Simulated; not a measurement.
# Sb4Ni4Sm2, r2SCAN +U: a self-consistent calculation at fixed positions

Program: an electronic-structure code (development build), plane waves with its own PAW datasets. The cell is strained, with displaced atoms. It was generated, and needn't be a real material.

## Input

Lengths are in Å, energies in eV and positions fractional. Keys for the starting density, mixing and convergence are left out.

```yaml
crystal:
  lattice:
    - [-2.163361, 6.131388, 5.325119]
    - [4.287163, 0.117762, -0.170668]
    - [2.398885, 2.177821, -5.397476]
  atoms:
    - { symbol: Sb, position: [0.182368, 0.410864, 0.426049] }
    - { symbol: Sb, position: [0.687212, 0.377793, 0.963459] }
    - { symbol: Sb, position: [0.318436, 0.617112, 0.043965] }
    - { symbol: Sb, position: [0.819291, 0.640517, 0.569368] }
    - { symbol: Ni, position: [0.344199, 0.243226, 0.871127], spin: 2.0 }
    - { symbol: Ni, position: [0.88989, 0.264848, 0.365145], spin: -2.0 }
    - { symbol: Ni, position: [0.142634, 0.724758, 0.633043], spin: 2.0 }
    - { symbol: Ni, position: [0.638174, 0.787754, 0.112684], spin: -2.0 }
    - { symbol: Sm, position: [0.997693, 0.031916, 0.982372], spin: 5.0 }
    - { symbol: Sm, position: [0.498022, 0.009543, 0.496098], spin: -5.0 }
kpoints:
  mp_grid: { grid: [3, 5, 4], shift: [0.5, 0.0, 0.5] }
magnetization:
  spin_polarized: true
scf:
  occupations: { method: fermi_dirac }
hamiltonian:
  pseudopotentials: { kind: paw }
  xc: r2scan
  hubbard:
    projectors: all-electron-ortho-atomic
    sites:
      - { species: Ni, l: d, u_eff: 6.36 }
      - { species: Sm, l: f, u_eff: 5.14 }
basis:
  ecutwfc: 500
```

## Result

- Free energy: -65887.5924 eV per cell, -6588.7592 eV per atom (its zero depends on the PAW datasets)
- Energy extrapolated to zero smearing: -65887.5568 eV per cell
- Valence electrons: 164
- k-points at the start of the run: 30
- Spin: collinear
- Total spin moment of the cell: about 0.2 μB

Electrons near each atom are the smooth valence density's integral over a sphere (radii in Å: Sb 1.40, Ni 1.38, Sm 1.40). The spheres may overlap, only waves up to 11 Å⁻¹ are summed, and the values aren't ionic charges. The spin moments are the program's own, from other spheres that don't overlap.

| Atom | Electrons | Spin moment, μB |
|---|---|---|
| Sb 1 | 13.59 | 0.01 |
| Sb 2 | 13.58 | 0.01 |
| Sb 3 | 13.60 | 0.01 |
| Sb 4 | 13.50 | 0.01 |
| Ni 5 | 17.92 | 0.92 |
| Ni 6 | 17.96 | -0.90 |
| Ni 7 | 17.95 | 0.90 |
| Ni 8 | 17.93 | -0.87 |
| Sm 9 | 13.95 | 5.86 |
| Sm 10 | 13.88 | -5.88 |

Long-wave Fourier components of the smooth valence density, as its integral over the cell times exp(-iG·r), in electrons:

| h k l | d, Å | Re | Im |
|---|---|---|---|
| 1 0 0 | 7.690 | 3.73 | -3.42 |
| 0 0 1 | 5.405 | 3.53 | 1.30 |
| 1 0 -1 | 5.282 | -42.5 | 1.92 |
| 1 -1 -1 | 4.070 | -1.55 | -0.54 |
| 1 0 1 | 3.880 | -2.83 | 2.36 |
| 0 1 1 | 3.875 | 0.54 | -3.58 |
| 0 1 0 | 3.860 | -9.64 | -1.03 |
| 2 0 0 | 3.845 | -15.5 | 0.41 |
| 2 0 -1 | 3.745 | -6.02 | 4.27 |
| 1 -1 0 | 3.624 | -3.88 | 8.93 |
| 2 -1 -1 | 3.372 | -0.93 | -11.5 |
| 1 1 0 | 3.299 | -7.08 | 1.34 |
| 1 1 1 | 3.062 | -0.44 | -2.55 |
| 1 -1 -2 | 2.975 | 3.53 | -1.92 |

This state isn't known to be the ground state. An open f shell has many self-consistent states, and a run often ends in a higher one.
